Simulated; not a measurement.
# TiRb2Cl6Br, a composed functional: a self-consistent calculation at fixed positions

Program: an electronic-structure code (development build), plane waves with its own PAW datasets. The cell is a crystal's, with a point defect. It was generated, and needn't be a real material.

## Input

Lengths are in Å, energies in eV and positions fractional. Keys for the starting density, mixing and convergence are left out.

```yaml
crystal:
  lattice:
    - [-0.037509, 5.172321, 5.180497]
    - [5.212429, -0.012564, 5.155553]
    - [5.204912, 5.139859, -0.005047]
  atoms:
    - { symbol: Ti, position: [0.004215, 0.013343, 0.020412] }
    - { symbol: Rb, position: [0.234377, 0.239742, 0.284807] }
    - { symbol: Rb, position: [0.784069, 0.767109, 0.756025] }
    - { symbol: Cl, position: [0.773526, 0.250048, 0.224569] }
    - { symbol: Cl, position: [0.238078, 0.764948, 0.226235] }
    - { symbol: Cl, position: [0.245578, 0.766474, 0.767202] }
    - { symbol: Cl, position: [0.766026, 0.216212, 0.777813] }
    - { symbol: Cl, position: [0.237426, 0.246205, 0.788232] }
    - { symbol: Cl, position: [0.775703, 0.744802, 0.250067] }
    - { symbol: Br, position: [0.50579, 0.47856, 0.579037] }
kpoints:
  mp_grid: { grid: [3, 3, 3], shift: [0.0, 0.0, 0.0] }
magnetization:
  spin_polarized: false
scf:
  occupations: { method: fermi_dirac, width: 0.0134 }
  lower_state_search: "off"
hamiltonian:
  pseudopotentials: { kind: paw }
  xc: { exchange: rpbe, correlation: none }
basis:
  ecutwfc: 420
```

## Result

- Free energy: -18071.9510 eV per cell, -1807.1951 eV per atom (its zero depends on the PAW datasets)
- Energy extrapolated to zero smearing: -18071.9485 eV per cell
- Valence electrons: 79
- k-points at the start of the run: 14
- Spin: not polarised

Electrons near each atom are the smooth valence density's integral over a sphere (radii in Å: Ti 1.40, Rb 1.40, Cl 1.28, Br 1.40). The spheres may overlap, only waves up to 11 Å⁻¹ are summed, and the values aren't ionic charges.

| Atom | Electrons |
|---|---|
| Ti 1 | 10.84 |
| Rb 2 | 7.42 |
| Rb 3 | 7.43 |
| Cl 4 | 6.25 |
| Cl 5 | 6.26 |
| Cl 6 | 6.24 |
| Cl 7 | 6.28 |
| Cl 8 | 6.26 |
| Cl 9 | 6.21 |
| Br 10 | 6.09 |

Long-wave Fourier components of the smooth valence density, as its integral over the cell times exp(-iG·r), in electrons:

| h k l | d, Å | Re | Im |
|---|---|---|---|
| 1 0 0 | 6.025 | 10.3 | -0.33 |
| 0 1 0 | 5.987 | 8.16 | -1.43 |
| 0 0 1 | 5.975 | 8.81 | 1.33 |
| 1 1 1 | 5.968 | 4.90 | 0.22 |
| 0 1 1 | 5.227 | 12.6 | -2.06 |
| 1 1 0 | 5.170 | 13.1 | -0.15 |
| 1 0 1 | 5.162 | 12.6 | -3.55 |
| 1 -1 0 | 3.689 | 13.7 | -0.48 |
| 1 0 -1 | 3.687 | 13.1 | 3.27 |
| 1 2 1 | 3.666 | 12.4 | -2.88 |
| 2 1 1 | 3.660 | 12.1 | -6.25 |
| 1 1 2 | 3.657 | 11.0 | -11.1 |
| 0 1 -1 | 3.646 | 12.9 | 1.03 |
| 1 -1 -1 | 3.159 | 3.32 | 0.40 |

This state isn't known to be the ground state.
